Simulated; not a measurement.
# I4Tl2Ag2, PBE: a self-consistent calculation at fixed positions

Program: an electronic-structure code (development build), plane waves with its own PAW datasets. The cell is strained, with displaced atoms. It was generated, and needn't be a real material.

## Input

Lengths are in Å, energies in eV and positions fractional. Keys for the starting density, mixing and convergence are left out.

```yaml
crystal:
  lattice:
    - [-4.278213, 4.215121, 4.047193]
    - [4.118837, -4.232649, 3.892752]
    - [4.318624, 4.27306, -4.066276]
  atoms:
    - { symbol: I, position: [0.681199, 0.177031, 0.866098] }
    - { symbol: I, position: [0.185586, 0.31295, 0.501451] }
    - { symbol: I, position: [0.332688, 0.823889, 0.14426] }
    - { symbol: I, position: [0.816865, 0.684741, 0.500149] }
    - { symbol: Tl, position: [0.253284, 0.244525, 0.995639] }
    - { symbol: Tl, position: [0.741263, 0.746729, 0.997883] }
    - { symbol: Ag, position: [0.262333, 0.756271, 0.50118] }
    - { symbol: Ag, position: [0.744008, 0.239322, 0.49943] }
kpoints:
  mp_grid: { grid: [3, 3, 3], shift: [0.5, 0.5, 0.5] }
magnetization:
  spin_polarized: false
scf:
  occupations: { method: fermi_dirac }
  lower_state_search: "off"
hamiltonian:
  pseudopotentials: { kind: paw }
  xc: pbe
basis:
  ecutwfc: 420
```

## Result

- Free energy: -68124.5113 eV per cell, -8515.5639 eV per atom (its zero depends on the PAW datasets)
- Energy extrapolated to zero smearing: -68124.5113 eV per cell
- Valence electrons: 132
- k-points at the start of the run: 14
- Spin: not polarised

Electrons near each atom are the smooth valence density's integral over a sphere (radii in Å: I 1.40, Tl 1.40, Ag 1.40). The spheres may overlap, only waves up to 11 Å⁻¹ are summed, and the values aren't ionic charges.

| Atom | Electrons |
|---|---|
| I 1 | 15.08 |
| I 2 | 15.06 |
| I 3 | 15.08 |
| I 4 | 15.06 |
| Tl 5 | 11.10 |
| Tl 6 | 11.11 |
| Ag 7 | 17.88 |
| Ag 8 | 17.89 |

Long-wave Fourier components of the smooth valence density, as its integral over the cell times exp(-iG·r), in electrons:

| h k l | d, Å | Re | Im |
|---|---|---|---|
| 0 0 1 | 6.010 | -23.0 | 0.04 |
| 1 -1 0 | 5.954 | -21.6 | 1.81 |
| 1 0 -1 | 5.899 | 0.29 | -0.12 |
| 0 1 -1 | 5.809 | -1.95 | -0.24 |
| 1 0 0 | 5.785 | -4.39 | 0.53 |
| 0 1 0 | 5.665 | 3.46 | -0.09 |
| 1 -1 1 | 4.244 | 14.9 | 0.63 |
| 1 -1 -1 | 4.216 | 14.4 | -1.22 |
| 1 1 -1 | 3.967 | 2.53 | -0.53 |
| 1 0 -2 | 3.472 | 28.8 | 0.53 |
| 0 1 -2 | 3.461 | -29.3 | -1.48 |
| 2 -1 -1 | 3.445 | -32.6 | 0.91 |
| 2 -1 0 | 3.429 | 32.2 | -1.48 |
| 1 0 1 | 3.402 | -29.3 | 1.72 |

This state isn't known to be the ground state.
